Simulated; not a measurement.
# HfKS2, a composed functional: a self-consistent calculation at fixed positions

Program: an electronic-structure code (development build), plane waves with its own PAW datasets. The cell is a known structure type with other elements put in, then strained and with its atoms displaced. It was generated, and needn't be a real material.

## Input

Lengths are in Å, energies in eV and positions fractional. Keys for the starting density, mixing and convergence are left out.

```yaml
crystal:
  lattice:
    - [4.083458, 0.000253, 0.004082]
    - [-2.04151, 3.40619, 0.031058]
    - [-2.03412, 1.205871, 7.069293]
  atoms:
    - { symbol: Hf, position: [0.509379, 0.48138, 0.502183] }
    - { symbol: K, position: [0.978296, 0.975501, 0.004492] }
    - { symbol: S, position: [0.271366, 0.856352, 0.677592] }
    - { symbol: S, position: [0.807699, 0.331543, 0.275097] }
kpoints:
  mp_grid: { grid: [5, 5, 3], shift: [0.5, 0.5, 0.0] }
magnetization:
  spin_polarized: false
scf:
  occupations: { method: fermi_dirac, width: 0.0136 }
  lower_state_search: "off"
hamiltonian:
  pseudopotentials: { kind: paw }
  xc: { exchange: { slater: 0.37, rpbe: 0.63 }, correlation: pbe }
basis:
  ecutwfc: 420
```

## Result

- Free energy: -18901.6485 eV per cell, -4725.4121 eV per atom (its zero depends on the PAW datasets)
- Energy extrapolated to zero smearing: -18901.6472 eV per cell
- Valence electrons: 47
- k-points at the start of the run: 38
- Spin: not polarised

Electrons near each atom are the smooth valence density's integral over a sphere (radii in Å: Hf 1.40, K 1.40, S 1.32). The spheres may overlap, only waves up to 11 Å⁻¹ are summed, and the values aren't ionic charges.

| Atom | Electrons |
|---|---|
| Hf 1 | 23.90 |
| K 2 | 7.91 |
| S 3 | 5.49 |
| S 4 | 5.33 |

Long-wave Fourier components of the smooth valence density, as its integral over the cell times exp(-iG·r), in electrons:

| h k l | d, Å | Re | Im |
|---|---|---|---|
| 0 0 1 | 7.059 | -19.0 | -0.41 |
| 0 0 2 | 3.530 | 19.4 | -2.48 |
| 1 0 0 | 3.462 | -12.5 | 1.71 |
| 1 -1 -1 | 3.460 | -12.2 | 3.25 |
| 0 1 0 | 3.352 | -12.5 | -1.67 |
| 1 -1 0 | 3.317 | 17.9 | -5.44 |
| 1 0 -1 | 3.314 | 18.2 | 2.48 |
| 0 1 1 | 3.261 | 18.2 | 5.17 |
| 1 0 1 | 2.937 | 26.6 | -1.15 |
| 1 -1 -2 | 2.932 | 26.5 | -2.15 |
| 0 1 -1 | 2.839 | 24.5 | 0.07 |
| 1 -1 1 | 2.688 | -9.44 | 3.85 |
| 1 0 -2 | 2.683 | -9.87 | 0.28 |
| 0 1 2 | 2.680 | -9.43 | -1.70 |

This state isn't known to be the ground state.
